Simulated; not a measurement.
# Pt4La2, PBE: a self-consistent calculation at fixed positions

Program: an electronic-structure code (development build), plane waves with its own PAW datasets. The cell is a slab in vacuum. It was generated, and needn't be a real material.

## Input

Lengths are in Å, energies in eV and positions fractional. Keys for the starting density, mixing and convergence are left out.

```yaml
crystal:
  lattice:
    - [5.626421, 0.0, 0.0]
    - [2.975382, 4.865499, 0.0]
    - [0.0, 0.0, 12.305351]
  atoms:
    - { symbol: Pt, position: [0.674887, 0.730134, 0.066624] }
    - { symbol: Pt, position: [0.78656, 0.861458, 0.247019] }
    - { symbol: Pt, position: [0.693025, 0.171145, 0.063282] }
    - { symbol: Pt, position: [0.176536, 0.68465, 0.080844] }
    - { symbol: La, position: [0.141214, 0.216082, 0.206345] }
    - { symbol: La, position: [0.512926, 0.488708, 0.304201] }
kpoints:
  mp_grid: { grid: [4, 4, 1], shift: [0.5, 0.0, 0.0] }
magnetization:
  spin_polarized: false
scf:
  occupations: { method: fermi_dirac }
  lower_state_search: "off"
hamiltonian:
  pseudopotentials: { kind: paw }
  xc: pbe
basis:
  ecutwfc: 420
```

## Result

- Free energy: -62592.7899 eV per cell, -10432.1317 eV per atom (its zero depends on the PAW datasets)
- Energy extrapolated to zero smearing: -62592.7208 eV per cell
- Valence electrons: 94
- k-points at the start of the run: 8
- Spin: not polarised

Electrons near each atom are the smooth valence density's integral over a sphere (radii in Å: Pt 1.40, La 1.40). The spheres may overlap, only waves up to 11 Å⁻¹ are summed, and the values aren't ionic charges.

| Atom | Electrons |
|---|---|
| Pt 1 | 16.93 |
| Pt 2 | 16.95 |
| Pt 3 | 16.87 |
| Pt 4 | 16.86 |
| La 5 | 8.21 |
| La 6 | 8.18 |

Long-wave Fourier components of the smooth valence density, as its integral over the cell times exp(-iG·r), in electrons:

| h k l | d, Å | Re | Im |
|---|---|---|---|
| 0 0 1 | 12.305 | 47.1 | -59.2 |
| 0 0 2 | 6.153 | 0.49 | -36.3 |
| 1 1 0 | 4.941 | 0.66 | 20.5 |
| 0 1 0 | 4.865 | 3.37 | 19.1 |
| 1 0 0 | 4.800 | -4.34 | 23.2 |
| 1 1 1 | 4.585 | 15.3 | 13.9 |
| 1 1 -1 | 4.585 | -10.2 | 7.82 |
| 0 1 1 | 4.525 | 13.7 | 7.71 |
| 0 1 -1 | 4.525 | -9.38 | 14.7 |
| 1 0 1 | 4.472 | 12.0 | 11.6 |
| 1 0 -1 | 4.472 | -15.4 | 10.8 |
| 0 0 3 | 4.102 | 9.68 | -18.1 |
| 1 1 2 | 3.852 | 17.6 | 0.76 |
| 1 1 -2 | 3.852 | 1.46 | 0.29 |

This state isn't known to be the ground state.
